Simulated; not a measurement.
# La4Re2Zn10, a composed functional: a self-consistent calculation at fixed positions

Program: an electronic-structure code (development build), plane waves with its own PAW datasets. The cell is a known structure type with other elements put in, then strained and with its atoms displaced. It was generated, and needn't be a real material.

## Input

Lengths are in Å, energies in eV and positions fractional. Keys for the starting density, mixing and convergence are left out.

```yaml
crystal:
  lattice:
    - [4.369728, -0.078856, -0.003993]
    - [2.330608, -8.062795, -0.023514]
    - [0.00804, -0.023443, -8.894016]
  atoms:
    - { symbol: La, position: [0.794548, 0.405817, 0.751662] }
    - { symbol: La, position: [0.208857, 0.58645, 0.255559] }
    - { symbol: La, position: [0.031678, 0.993598, 0.003261] }
    - { symbol: La, position: [0.000716, 0.99696, 0.496328] }
    - { symbol: Re, position: [0.451554, 0.10536, 0.742271] }
    - { symbol: Re, position: [0.552671, 0.88115, 0.241824] }
    - { symbol: Zn, position: [0.18219, 0.623701, 0.884124] }
    - { symbol: Zn, position: [0.78434, 0.373444, 0.390224] }
    - { symbol: Zn, position: [0.833703, 0.380095, 0.109644] }
    - { symbol: Zn, position: [0.177624, 0.62948, 0.609516] }
    - { symbol: Zn, position: [0.364643, 0.315166, 0.979148] }
    - { symbol: Zn, position: [0.664944, 0.682835, 0.490433] }
    - { symbol: Zn, position: [0.652634, 0.695021, 0.025365] }
    - { symbol: Zn, position: [0.346683, 0.308955, 0.521075] }
    - { symbol: Zn, position: [0.602356, 0.782267, 0.751019] }
    - { symbol: Zn, position: [0.405557, 0.209214, 0.264807] }
kpoints:
  mp_grid: { grid: [4, 3, 2], shift: [0.0, 0.5, 0.0] }
magnetization:
  spin_polarized: false
scf:
  occupations: { method: fermi_dirac, width: 0.0127 }
  lower_state_search: "off"
hamiltonian:
  pseudopotentials: { kind: paw }
  xc: { exchange: r2scan, correlation: pbesol }
basis:
  ecutwfc: 500
```

## Result

- Free energy: -80191.9635 eV per cell, -5011.9977 eV per atom (its zero depends on the PAW datasets)
- Energy extrapolated to zero smearing: -80191.9609 eV per cell
- Valence electrons: 194
- k-points at the start of the run: 14
- Spin: not polarised

Electrons near each atom are the smooth valence density's integral over a sphere (radii in Å: La 1.40, Re 1.40, Zn 1.40). The spheres may overlap, only waves up to 11 Å⁻¹ are summed, and the values aren't ionic charges.

| Atom | Electrons |
|---|---|
| La 1 | 8.36 |
| La 2 | 8.37 |
| La 3 | 8.24 |
| La 4 | 8.21 |
| Re 5 | 13.56 |
| Re 6 | 13.62 |
| Zn 7 | 11.49 |
| Zn 8 | 11.52 |
| Zn 9 | 11.48 |
| Zn 10 | 11.54 |
| Zn 11 | 11.52 |
| Zn 12 | 11.60 |
| Zn 13 | 11.67 |
| Zn 14 | 11.64 |
| Zn 15 | 11.46 |
| Zn 16 | 11.40 |

Long-wave Fourier components of the smooth valence density, as its integral over the cell times exp(-iG·r), in electrons:

| h k l | d, Å | Re | Im |
|---|---|---|---|
| 0 0 1 | 8.894 | -1.60 | 0.46 |
| 0 1 0 | 8.019 | -20.1 | 1.58 |
| 0 1 1 | 5.971 | -10.3 | 1.80 |
| 0 1 -1 | 5.940 | 10.4 | 2.28 |
| 0 0 2 | 4.447 | 3.18 | -1.53 |
| 1 1 0 | 4.253 | -25.7 | 0.11 |
| 1 0 0 | 4.176 | -28.5 | 0.71 |
| 0 2 0 | 4.010 | -24.6 | 0.53 |
| 0 1 2 | 3.898 | -13.9 | -1.85 |
| 0 1 -2 | 3.880 | -21.3 | 0.48 |
| 1 1 1 | 3.842 | -11.5 | -3.46 |
| 1 1 -1 | 3.833 | 10.1 | -1.95 |
| 1 0 1 | 3.780 | 11.5 | 0.12 |
| 1 0 -1 | 3.780 | -9.60 | -1.09 |

This state isn't known to be the ground state.
